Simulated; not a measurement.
# Mn2Ir2Ge2, HSE06: a self-consistent calculation at fixed positions

Program: an electronic-structure code (development build), plane waves with its own PAW datasets. The cell is a known structure type with other elements put in, at an estimated volume. It was generated, and needn't be a real material.

## Input

Lengths are in Å, energies in eV and positions fractional. Keys for the starting density, mixing and convergence are left out.

```yaml
crystal:
  lattice:
    - [3.31974715, 0.0, 0.0]
    - [0.0, 3.31974715, 0.0]
    - [0.0, 0.0, 7.4542632]
  atoms:
    - { symbol: Mn, position: [0.0, 0.5, 0.244], spin: 4.5 }
    - { symbol: Mn, position: [0.5, 0.0, 0.756], spin: -4.5 }
    - { symbol: Ir, position: [0.0, 0.5, 0.623], spin: 1.0 }
    - { symbol: Ir, position: [0.5, 0.0, 0.377], spin: -1.0 }
    - { symbol: Ge, position: [0.0, 0.0, 0.0] }
    - { symbol: Ge, position: [0.5, 0.5, 0.0] }
kpoints:
  mp_grid: { grid: [5, 5, 3], shift: [0, 0, 0] }
magnetization:
  spin_polarized: true
scf:
  occupations: { method: fermi_dirac }
hamiltonian:
  pseudopotentials: { kind: paw }
  xc: hse06
basis:
  ecutwfc: 420
```

## Result

- Free energy: -40257.4503 eV per cell, -6709.5751 eV per atom (its zero depends on the PAW datasets)
- Energy extrapolated to zero smearing: -40257.3801 eV per cell
- Valence electrons: 92
- k-points at the start of the run: 12
- Spin: collinear
- Total spin moment of the cell: about 0.0 μB

Electrons near each atom are the smooth valence density's integral over a sphere (radii in Å: Mn 1.40, Ir 1.40, Ge 1.40). The spheres may overlap, only waves up to 11 Å⁻¹ are summed, and the values aren't ionic charges. The spin moments are the program's own, from other spheres that don't overlap.

| Atom | Electrons | Spin moment, μB |
|---|---|---|
| Mn 1 | 14.96 | 3.42 |
| Mn 2 | 14.96 | -3.42 |
| Ir 3 | 15.97 | -0.35 |
| Ir 4 | 15.97 | 0.35 |
| Ge 5 | 13.74 | 0.00 |
| Ge 6 | 13.74 | 0.00 |

Long-wave Fourier components of the smooth valence density, as the integral over the cell of the density times exp(-iG·r), in electrons:

| h k l | d, Å | Re | Im |
|---|---|---|---|
| 0 0 1 | 7.454 | 4.82 | 0.00 |
| 0 0 2 | 3.727 | -1.14 | 0.00 |
| 0 1 1 | 3.033 | 0.00 | 6.78 |
| 0 1 -1 | 3.033 | 0.00 | -6.78 |
| 1 0 1 | 3.033 | 0.00 | -6.78 |
| 1 0 -1 | 3.033 | 0.00 | 6.78 |
| 0 0 3 | 2.485 | 26.0 | 0.00 |
| 0 1 2 | 2.479 | 0.00 | 17.4 |
| 0 1 -2 | 2.479 | 0.00 | -17.4 |
| 1 0 2 | 2.479 | 0.00 | -17.4 |
| 1 0 -2 | 2.479 | 0.00 | 17.4 |
| 1 1 0 | 2.347 | -15.6 | 0.00 |
| 1 -1 0 | 2.347 | -15.6 | 0.00 |
| 1 1 1 | 2.239 | 25.1 | 0.00 |

This state isn't known to be the ground state.
